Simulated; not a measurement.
# Hf2Sb2S4Br2, PBEsol: a self-consistent calculation at fixed positions

Program: an electronic-structure code (development build), plane waves with its own PAW datasets. The cell is a known structure type with other elements put in, at an estimated volume. It was generated, and needn't be a real material.

## Input

Lengths are in Å, energies in eV and positions fractional. Keys for the starting density, mixing and convergence are left out.

```yaml
crystal:
  lattice:
    - [0.0, 3.92579, 0.0]
    - [6.45769, -1.962895, 0.0]
    - [0.170533, 0.0, -9.769915]
  atoms:
    - { symbol: Hf, position: [0.0, 0.0, 0.5] }
    - { symbol: Sb, position: [0.291, 0.582, 0.8094] }
    - { symbol: Sb, position: [0.709, 0.418, 0.1906] }
    - { symbol: S, position: [0.924, 0.848, 0.757] }
    - { symbol: S, position: [0.076, 0.152, 0.243] }
    - { symbol: Br, position: [0.366, 0.732, 0.4299] }
    - { symbol: Br, position: [0.634, 0.268, 0.5701] }
    - { symbol: S, position: [0.36, 0.72, 0.04884] }
    - { symbol: S, position: [0.64, 0.28, 0.95116] }
    - { symbol: Hf, position: [0.0, 0.0, 0.0] }
kpoints:
  mp_grid: { grid: [5, 3, 2], shift: [0.5, 0.0, 0.0] }
magnetization:
  spin_polarized: false
scf:
  occupations: { method: fermi_dirac, width: 0.0185 }
  lower_state_search: "off"
hamiltonian:
  pseudopotentials: { kind: paw }
  xc: pbesol
basis:
  ecutwfc: 420
```

## Result

- Free energy: -53030.7855 eV per cell, -5303.0785 eV per atom (its zero depends on the PAW datasets)
- Energy extrapolated to zero smearing: -53030.7771 eV per cell
- Valence electrons: 120
- k-points at the start of the run: 16
- Spin: not polarised

Electrons near each atom are the smooth valence density's integral over a sphere (radii in Å: Hf 1.40, Sb 1.40, S 1.32, Br 1.40). The spheres may overlap, only waves up to 11 Å⁻¹ are summed, and the values aren't ionic charges.

| Atom | Electrons |
|---|---|
| Hf 1 | 23.87 |
| Sb 2 | 12.95 |
| Sb 3 | 12.95 |
| S 4 | 5.36 |
| S 5 | 5.36 |
| Br 6 | 6.10 |
| Br 7 | 6.10 |
| S 8 | 5.31 |
| S 9 | 5.31 |
| Hf 10 | 23.87 |

Long-wave Fourier components of the smooth valence density, as its integral over the cell times exp(-iG·r), in electrons:

| h k l | d, Å | Re | Im |
|---|---|---|---|
| 0 0 1 | 9.770 | 9.69 | 0.00 |
| 0 1 0 | 6.457 | 26.7 | 0.00 |
| 0 1 1 | 5.430 | -19.7 | 0.00 |
| 0 1 -1 | 5.344 | 3.42 | 0.00 |
| 0 0 2 | 4.885 | 30.9 | 0.00 |
| 0 1 2 | 3.929 | 37.8 | 0.00 |
| 0 1 -2 | 3.863 | 57.0 | 0.00 |
| 1 0 0 | 3.756 | 30.5 | 0.00 |
| 1 -1 0 | 3.756 | 30.5 | 0.00 |
| 1 0 1 | 3.512 | 9.83 | 0.00 |
| 1 -1 -1 | 3.512 | 9.83 | 0.00 |
| 1 0 -1 | 3.500 | -12.1 | 0.00 |
| 1 -1 1 | 3.500 | -12.1 | 0.00 |
| 0 0 3 | 3.257 | -15.7 | 0.00 |

This state isn't known to be the ground state.
